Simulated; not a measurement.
# Hf4Te4Ge4, a composed functional: a self-consistent calculation at fixed positions

Program: an electronic-structure code (development build), plane waves with its own PAW datasets. The cell is a slab in vacuum. It was generated, and needn't be a real material.

## Input

Lengths are in Å, energies in eV and positions fractional. Keys for the starting density, mixing and convergence are left out.

```yaml
crystal:
  lattice:
    - [8.571641, 0.0, 0.0]
    - [-0.042549, -3.797838, 0.0]
    - [0.0, 0.0, 16.748166]
  atoms:
    - { symbol: Hf, position: [0.214108, 0.515817, 0.063397] }
    - { symbol: Hf, position: [0.248577, 0.497661, 0.294065] }
    - { symbol: Hf, position: [0.74418, 0.020371, 0.174015] }
    - { symbol: Hf, position: [0.768752, 0.095028, 0.418945] }
    - { symbol: Te, position: [0.625405, 0.5429, 0.068233] }
    - { symbol: Te, position: [0.641801, 0.530051, 0.276671] }
    - { symbol: Te, position: [0.373607, 0.01249, 0.199461] }
    - { symbol: Te, position: [0.384409, 0.008385, 0.411341] }
    - { symbol: Ge, position: [0.012333, 0.012269, 0.059959] }
    - { symbol: Ge, position: [0.020402, 0.969837, 0.28818] }
    - { symbol: Ge, position: [0.996674, 0.515131, 0.175439] }
    - { symbol: Ge, position: [0.999211, 0.609667, 0.4141] }
kpoints:
  mp_grid: { grid: [2, 5, 1], shift: [0.0, 0.0, 0.0] }
magnetization:
  spin_polarized: false
scf:
  occupations: { method: methfessel_paxton, width: 0.0631 }
  lower_state_search: "off"
hamiltonian:
  pseudopotentials: { kind: paw }
  xc: { exchange: { rpw86: 0.7, rpbe: 0.3 }, correlation: lda }
basis:
  ecutwfc: 420
```

## Result

- Free energy: -109163.8791 eV per cell, -9096.9899 eV per atom (its zero depends on the PAW datasets)
- Energy extrapolated to zero smearing: -109163.8784 eV per cell
- Valence electrons: 224
- k-points at the start of the run: 6
- Spin: not polarised

Electrons near each atom are the smooth valence density's integral over a sphere (radii in Å: Hf 1.40, Te 1.40, Ge 1.40). The spheres may overlap, only waves up to 11 Å⁻¹ are summed, and the values aren't ionic charges.

| Atom | Electrons |
|---|---|
| Hf 1 | 23.99 |
| Hf 2 | 24.15 |
| Hf 3 | 24.15 |
| Hf 4 | 23.76 |
| Te 5 | 14.27 |
| Te 6 | 14.35 |
| Te 7 | 14.38 |
| Te 8 | 14.17 |
| Ge 9 | 13.13 |
| Ge 10 | 13.18 |
| Ge 11 | 13.20 |
| Ge 12 | 12.98 |

Long-wave Fourier components of the smooth valence density, as the integral over the cell of the density times exp(-iG·r), in electrons:

| h k l | d, Å | Re | Im |
|---|---|---|---|
| 0 0 1 | 16.748 | 13.2 | -153 |
| 1 0 0 | 8.571 | 19.3 | -0.35 |
| 0 0 2 | 8.374 | -18.3 | -7.51 |
| 1 0 1 | 7.630 | 3.50 | -22.5 |
| 1 0 -1 | 7.630 | 4.51 | -2.54 |
| 1 0 2 | 5.990 | 8.73 | 1.84 |
| 1 0 -2 | 5.990 | 5.15 | 4.78 |
| 0 0 3 | 5.583 | 4.13 | -44.3 |
| 1 0 3 | 4.678 | 14.7 | -46.3 |
| 1 0 -3 | 4.678 | -6.35 | -20.6 |
| 2 0 0 | 4.286 | -36.5 | -10.1 |
| 0 0 4 | 4.187 | -6.28 | -0.04 |
| 2 0 1 | 4.152 | -5.83 | -2.98 |
| 2 0 -1 | 4.152 | 3.51 | -55.8 |

This state isn't known to be the ground state.
